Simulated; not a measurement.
# Fe2Nb4, r2SCAN: a self-consistent calculation at fixed positions

Program: an electronic-structure code (development build), plane waves with its own PAW datasets. The system is an isolated atom, molecule or cluster in a periodic box.

## Input

Lengths are in Å, energies in eV and positions fractional. Keys for the starting density, mixing and convergence are left out.

```yaml
crystal:
  lattice:
    - [14.817739, 0.0, 0.0]
    - [0.0, 14.817739, 0.0]
    - [0.0, 0.0, 14.817739]
  atoms:
    - { symbol: Fe, position: [0.5, 0.5, 0.5] }
    - { symbol: Nb, position: [0.614744176, 0.405376118, 0.529123742] }
    - { symbol: Fe, position: [0.537514637, 0.405376118, 0.658304049] }
    - { symbol: Nb, position: [0.614744176, 0.594623882, 0.529123742] }
    - { symbol: Nb, position: [0.535200286, 0.594623882, 0.386207236] }
    - { symbol: Nb, position: [0.535200286, 0.405376118, 0.386207236] }
kpoints:
  mp_grid: { grid: [1, 1, 1], shift: [0.0, 0.0, 0.0] }
magnetization:
  spin_polarized: false
scf:
  occupations: { method: fermi_dirac }
  lower_state_search: "off"
hamiltonian:
  pseudopotentials: { kind: paw }
  xc: r2scan
basis:
  ecutwfc: 500
```

## Result

- Free energy: -27203.7678 eV per cell, -4533.9613 eV per atom (its zero depends on the PAW datasets)
- Energy extrapolated to zero smearing: -27203.5261 eV per cell
- Valence electrons: 84
- k-points at the start of the run: 1
- Spin: not polarised

Electrons near each atom are the smooth valence density's integral over a sphere (radii in Å: Fe 1.40, Nb 1.40). The spheres may overlap, only waves up to 11 Å⁻¹ are summed, and the values aren't ionic charges.

| Atom | Electrons |
|---|---|
| Fe 1 | 16.61 |
| Nb 2 | 11.77 |
| Fe 3 | 15.38 |
| Nb 4 | 11.54 |
| Nb 5 | 11.54 |
| Nb 6 | 11.53 |

Long-wave Fourier components of the smooth valence density, as its integral over the cell times exp(-iG·r), in electrons:

| h k l | d, Å | Re | Im |
|---|---|---|---|
| 0 0 1 | 14.818 | -68.2 | 1.33 |
| 0 1 0 | 14.818 | -70.7 | -8.86 |
| 1 0 0 | 14.818 | -74.5 | 25.8 |
| 0 1 1 | 10.478 | 65.1 | 3.61 |
| 0 1 -1 | 10.478 | 50.5 | 5.93 |
| 1 0 1 | 10.478 | 57.5 | -22.3 |
| 1 0 -1 | 10.478 | 62.2 | -21.3 |
| 1 1 0 | 10.478 | 65.1 | -12.3 |
| 1 -1 0 | 10.478 | 61.0 | -29.3 |
| 1 1 1 | 8.555 | -57.2 | 15.2 |
| 1 1 -1 | 8.555 | -47.1 | 10.8 |
| 1 -1 1 | 8.555 | -41.0 | 20.9 |
| 1 -1 -1 | 8.555 | -58.9 | 23.4 |
| 0 0 2 | 7.409 | 33.9 | 0.85 |

This state isn't known to be the ground state.
